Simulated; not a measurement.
# In2Li4Au8Br2, a composed functional: a self-consistent calculation at fixed positions

Program: an electronic-structure code (development build), plane waves with its own PAW datasets. The cell is a known structure type with other elements put in, at an estimated volume. It was generated, and needn't be a real material.

## Input

Lengths are in Å, energies in eV and positions fractional. Keys for the starting density, mixing and convergence are left out.

```yaml
crystal:
  lattice:
    - [0.0, 3.58761, 0.0]
    - [9.310573, -1.793805, 0.0]
    - [-4.262855, 1.793805, -9.437672]
  atoms:
    - { symbol: In, position: [0.33726, 0.11451, 0.43999] }
    - { symbol: In, position: [0.66274, 0.88549, 0.56001] }
    - { symbol: Li, position: [0.04708, 0.31675, 0.22259] }
    - { symbol: Li, position: [0.95292, 0.68325, 0.77741] }
    - { symbol: Li, position: [0.29768, 0.68734, 0.09198] }
    - { symbol: Li, position: [0.70232, 0.31266, 0.90802] }
    - { symbol: Au, position: [0.21209, 0.07956, 0.65538] }
    - { symbol: Au, position: [0.78791, 0.92044, 0.34462] }
    - { symbol: Au, position: [0.67978, 0.50055, 0.14099] }
    - { symbol: Au, position: [0.32022, 0.49945, 0.85901] }
    - { symbol: Au, position: [0.46155, 0.1378, 0.2147] }
    - { symbol: Au, position: [0.53845, 0.8622, 0.7853] }
    - { symbol: Au, position: [0.0972, 0.17155, 0.97715] }
    - { symbol: Au, position: [0.9028, 0.82845, 0.02285] }
    - { symbol: Br, position: [0.89565, 0.3259, 0.5346] }
    - { symbol: Br, position: [0.10435, 0.6741, 0.4654] }
kpoints:
  mp_grid: { grid: [5, 2, 2], shift: [0.0, 0.0, 0.5] }
magnetization:
  spin_polarized: false
scf:
  occupations: { method: methfessel_paxton, width: 0.2444 }
  lower_state_search: "off"
hamiltonian:
  pseudopotentials: { kind: paw }
  xc:
    exchange: { pbe: { weight: 1.0, kappa: 1.216, mu: 0.1048 } }
    correlation: pbe
basis:
  ecutwfc: 420
```

## Result

- Free energy: -120942.4948 eV per cell, -7558.9059 eV per atom (its zero depends on the PAW datasets)
- Energy extrapolated to zero smearing: -120942.4920 eV per cell
- Valence electrons: 204
- k-points at the start of the run: 10
- Spin: not polarised

Electrons near each atom are the smooth valence density's integral over a sphere (radii in Å: In 1.40, Li 1.40, Au 1.40, Br 1.40). The spheres may overlap, only waves up to 11 Å⁻¹ are summed, and the values aren't ionic charges.

| Atom | Electrons |
|---|---|
| In 1 | 12.21 |
| In 2 | 12.21 |
| Li 3 | 3.13 |
| Li 4 | 3.13 |
| Li 5 | 3.15 |
| Li 6 | 3.15 |
| Au 7 | 18.13 |
| Au 8 | 18.13 |
| Au 9 | 17.70 |
| Au 10 | 17.70 |
| Au 11 | 17.86 |
| Au 12 | 17.86 |
| Au 13 | 17.72 |
| Au 14 | 17.72 |
| Br 15 | 6.16 |
| Br 16 | 6.16 |

Long-wave Fourier components of the smooth valence density, as its integral over the cell times exp(-iG·r), in electrons:

| h k l | d, Å | Re | Im |
|---|---|---|---|
| 0 0 1 | 9.438 | 16.9 | 0.00 |
| 0 1 0 | 8.485 | 43.4 | 0.00 |
| 0 1 -1 | 8.210 | -18.1 | 0.00 |
| 0 1 1 | 5.315 | -40.8 | 0.00 |
| 0 1 -2 | 5.114 | 8.36 | 0.00 |
| 0 0 2 | 4.719 | 5.20 | 0.00 |
| 0 2 -1 | 4.651 | 4.16 | 0.00 |
| 0 2 0 | 4.243 | 15.6 | 0.00 |
| 0 2 -2 | 4.105 | -9.78 | 0.00 |
| 0 1 2 | 3.550 | -6.29 | 0.00 |
| 1 0 0 | 3.505 | -9.57 | 0.00 |
| 1 -1 1 | 3.505 | -9.57 | 0.00 |
| 0 1 -3 | 3.448 | 15.9 | 0.00 |
| 1 0 1 | 3.399 | 33.1 | 0.00 |

This state isn't known to be the ground state.
